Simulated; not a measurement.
# La4Sb4I4, PBE: a self-consistent calculation at fixed positions

Program: an electronic-structure code (development build), plane waves with its own PAW datasets. The cell is a known structure type with other elements put in, at an estimated volume. It was generated, and needn't be a real material.

## Input

Lengths are in Å, energies in eV and positions fractional. Keys for the starting density, mixing and convergence are left out.

```yaml
crystal:
  lattice:
    - [8.92303, 0.0, 0.0]
    - [0.0, 10.615148, 0.0]
    - [0.0, 0.0, 4.37218]
  atoms:
    - { symbol: La, position: [0.835, 0.06, 0.25] }
    - { symbol: La, position: [0.165, 0.94, 0.75] }
    - { symbol: La, position: [0.335, 0.44, 0.25] }
    - { symbol: La, position: [0.665, 0.56, 0.75] }
    - { symbol: Sb, position: [0.118, 0.13, 0.25] }
    - { symbol: Sb, position: [0.882, 0.87, 0.75] }
    - { symbol: Sb, position: [0.618, 0.37, 0.25] }
    - { symbol: Sb, position: [0.382, 0.63, 0.75] }
    - { symbol: I, position: [0.515, 0.825, 0.25] }
    - { symbol: I, position: [0.485, 0.175, 0.75] }
    - { symbol: I, position: [0.015, 0.675, 0.25] }
    - { symbol: I, position: [0.985, 0.325, 0.75] }
kpoints:
  mp_grid: { grid: [2, 2, 4], shift: [0.0, 0.0, 0.0] }
magnetization:
  spin_polarized: false
scf:
  occupations: { method: fermi_dirac, width: 0.0182 }
  lower_state_search: "off"
hamiltonian:
  pseudopotentials: { kind: paw }
  xc: pbe
basis:
  ecutwfc: 420
```

## Result

- Free energy: -80991.3347 eV per cell, -6749.2779 eV per atom (its zero depends on the PAW datasets)
- Energy extrapolated to zero smearing: -80991.3226 eV per cell
- Valence electrons: 172
- k-points at the start of the run: 12
- Spin: not polarised

Electrons near each atom are the smooth valence density's integral over a sphere (radii in Å: La 1.40, Sb 1.40, I 1.40). The spheres may overlap, only waves up to 11 Å⁻¹ are summed, and the values aren't ionic charges.

| Atom | Electrons |
|---|---|
| La 1 | 8.39 |
| La 2 | 8.39 |
| La 3 | 8.39 |
| La 4 | 8.39 |
| Sb 5 | 13.39 |
| Sb 6 | 13.39 |
| Sb 7 | 13.39 |
| Sb 8 | 13.39 |
| I 9 | 15.04 |
| I 10 | 15.04 |
| I 11 | 15.04 |
| I 12 | 15.04 |

Long-wave Fourier components of the smooth valence density, as its integral over the cell times exp(-iG·r), in electrons:

| h k l | d, Å | Re | Im |
|---|---|---|---|
| 1 1 0 | 6.830 | 16.2 | 0.00 |
| 1 -1 0 | 6.830 | 16.2 | 0.00 |
| 0 2 0 | 5.308 | -13.8 | 0.00 |
| 1 2 0 | 4.562 | -20.0 | 0.00 |
| 1 -2 0 | 4.562 | 20.0 | 0.00 |
| 2 0 0 | 4.462 | 43.5 | 0.00 |
| 2 1 0 | 4.113 | -15.8 | 0.00 |
| 2 -1 0 | 4.113 | 15.8 | 0.00 |
| 0 1 1 | 4.043 | 3.68 | 0.00 |
| 0 1 -1 | 4.043 | -3.68 | 0.00 |
| 2 2 0 | 3.415 | -32.4 | 0.00 |
| 2 -2 0 | 3.415 | -32.4 | 0.00 |
| 1 3 0 | 3.289 | 25.4 | 0.00 |
| 1 -3 0 | 3.289 | 25.4 | 0.00 |

This state isn't known to be the ground state.
